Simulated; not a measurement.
# P2Rh2Ba, a composed functional: a self-consistent calculation at fixed positions

Program: an electronic-structure code (development build), plane waves with its own PAW datasets. The cell is a known structure type with other elements put in, at an estimated volume. It was generated, and needn't be a real material.

## Input

Lengths are in Å, energies in eV and positions fractional. Keys for the starting density, mixing and convergence are left out.

```yaml
crystal:
  lattice:
    - [0.0, 3.90175009, 0.0]
    - [3.90175009, 0.0, 0.0]
    - [1.95087504, 1.95087504, -6.2155096]
  atoms:
    - { symbol: P, position: [0.3523, 0.3523, 0.2954] }
    - { symbol: P, position: [0.6477, 0.6477, 0.7046] }
    - { symbol: Rh, position: [0.75, 0.25, 0.5] }
    - { symbol: Rh, position: [0.25, 0.75, 0.5] }
    - { symbol: Ba, position: [0.0, 0.0, 0.0] }
kpoints:
  mp_grid: { grid: [5, 5, 3], shift: [0.0, 0.0, 0.0] }
magnetization:
  spin_polarized: false
scf:
  occupations: { method: gaussian, width: 0.0185 }
  lower_state_search: "off"
hamiltonian:
  pseudopotentials: { kind: paw }
  xc: { exchange: { rpw86: 0.2, pbe: 0.8 }, correlation: pbesol }
basis:
  ecutwfc: 420
```

## Result

- Free energy: -20337.7876 eV per cell, -4067.5575 eV per atom (its zero depends on the PAW datasets)
- Energy extrapolated to zero smearing: -20337.7873 eV per cell
- Valence electrons: 54
- k-points at the start of the run: 24
- Spin: not polarised

Electrons near each atom are the smooth valence density's integral over a sphere (radii in Å: P 1.39, Rh 1.40, Ba 1.40). The spheres may overlap, only waves up to 11 Å⁻¹ are summed, and the values aren't ionic charges.

| Atom | Electrons |
|---|---|
| P 1 | 5.08 |
| P 2 | 5.08 |
| Rh 3 | 16.70 |
| Rh 4 | 16.70 |
| Ba 5 | 7.42 |

Long-wave Fourier components of the smooth valence density, as its integral over the cell times exp(-iG·r), in electrons:

| h k l | d, Å | Re | Im |
|---|---|---|---|
| 0 0 1 | 6.215 | -25.0 | 0.00 |
| 0 1 1 | 3.723 | 1.62 | 0.00 |
| 1 0 1 | 3.723 | 1.62 | 0.00 |
| 0 1 0 | 3.723 | 1.62 | 0.00 |
| 1 0 0 | 3.723 | 1.62 | 0.00 |
| 0 0 2 | 3.108 | 22.2 | 0.00 |
| 0 1 2 | 2.841 | 5.93 | 0.00 |
| 0 1 -1 | 2.841 | 5.93 | 0.00 |
| 1 0 2 | 2.841 | 5.93 | 0.00 |
| 1 0 -1 | 2.841 | 5.93 | 0.00 |
| 1 1 1 | 2.759 | -14.0 | 0.00 |
| 1 -1 0 | 2.759 | -14.0 | 0.00 |
| 1 -1 1 | 2.522 | 19.9 | 0.00 |
| 1 -1 -1 | 2.522 | 19.9 | 0.00 |

This state isn't known to be the ground state.
